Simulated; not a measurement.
# Zn2O6Pd2K2, a composed functional: a self-consistent calculation at fixed positions

Program: an electronic-structure code (development build), plane waves with its own PAW datasets. The cell is a crystal's, with a point defect. It was generated, and needn't be a real material.

## Input

Lengths are in Å, energies in eV and positions fractional. Keys for the starting density, mixing and convergence are left out.

```yaml
crystal:
  lattice:
    - [-0.061283, 3.817405, 0.005855]
    - [6.442519, -2.011287, -0.037844]
    - [1.886693, -0.040153, -6.933641]
  atoms:
    - { symbol: Zn, position: [0.682629, 0.332218, 0.90598] }
    - { symbol: Zn, position: [0.339202, 0.705567, 0.088641] }
    - { symbol: O, position: [0.02638, 0.017292, 0.189748] }
    - { symbol: Pd, position: [0.953042, 0.97792, 0.805069] }
    - { symbol: K, position: [0.351829, 0.722979, 0.560782] }
    - { symbol: K, position: [0.665969, 0.299164, 0.437624] }
    - { symbol: O, position: [0.821277, 0.671844, 0.878743] }
    - { symbol: Pd, position: [0.198834, 0.35275, 0.119672] }
    - { symbol: O, position: [0.494057, 0.003728, 0.842231] }
    - { symbol: O, position: [0.507137, 0.009151, 0.181995] }
    - { symbol: O, position: [0.108252, 0.287271, 0.714919] }
    - { symbol: O, position: [0.862917, 0.698276, 0.281356] }
kpoints:
  mp_grid: { grid: [5, 3, 3], shift: [0.5, 0.0, 0.5] }
magnetization:
  spin_polarized: false
scf:
  occupations: { method: fermi_dirac }
  lower_state_search: "off"
hamiltonian:
  pseudopotentials: { kind: paw }
  xc: { exchange: { rpbe: 0.85, pbe: 0.15 }, correlation: lda }
total_charge: -2
basis:
  ecutwfc: 420
```

## Result

- Free energy: -27332.1001 eV per cell, -2277.6750 eV per atom (its zero depends on the PAW datasets)
- Energy extrapolated to zero smearing: -27332.0441 eV per cell
- Valence electrons: 116
- k-points at the start of the run: 23
- Spin: not polarised

Electrons near each atom are the smooth valence density's integral over a sphere (radii in Å: Zn 1.40, O 0.95, Pd 1.40, K 1.40). The spheres may overlap, only waves up to 11 Å⁻¹ are summed, and the values aren't ionic charges.

| Atom | Electrons |
|---|---|
| Zn 1 | 11.32 |
| Zn 2 | 11.41 |
| O 3 | 5.46 |
| Pd 4 | 18.27 |
| K 5 | 7.94 |
| K 6 | 8.02 |
| O 7 | 5.71 |
| Pd 8 | 17.69 |
| O 9 | 5.81 |
| O 10 | 5.52 |
| O 11 | 5.71 |
| O 12 | 5.54 |

Long-wave Fourier components of the smooth valence density, as its integral over the cell times exp(-iG·r), in electrons:

| h k l | d, Å | Re | Im |
|---|---|---|---|
| 0 0 1 | 6.923 | 31.1 | 2.57 |
| 0 1 0 | 6.176 | 5.31 | -5.64 |
| 0 1 1 | 5.379 | 1.75 | 8.74 |
| 0 1 -1 | 4.096 | -0.86 | -15.6 |
| 1 -1 0 | 3.677 | 3.67 | 8.01 |
| 1 0 0 | 3.615 | 5.90 | -3.45 |
| 0 0 2 | 3.462 | -10.9 | -2.29 |
| 0 1 2 | 3.437 | -18.5 | 8.31 |
| 1 -1 -1 | 3.365 | 1.24 | 0.20 |
| 1 0 1 | 3.309 | -10.7 | 2.21 |
| 0 2 1 | 3.151 | 2.84 | 15.0 |
| 1 -1 1 | 3.142 | 8.74 | 8.95 |
| 1 0 -1 | 3.110 | 15.3 | -11.1 |
| 0 2 0 | 3.088 | -9.36 | 12.7 |

This state isn't known to be the ground state.
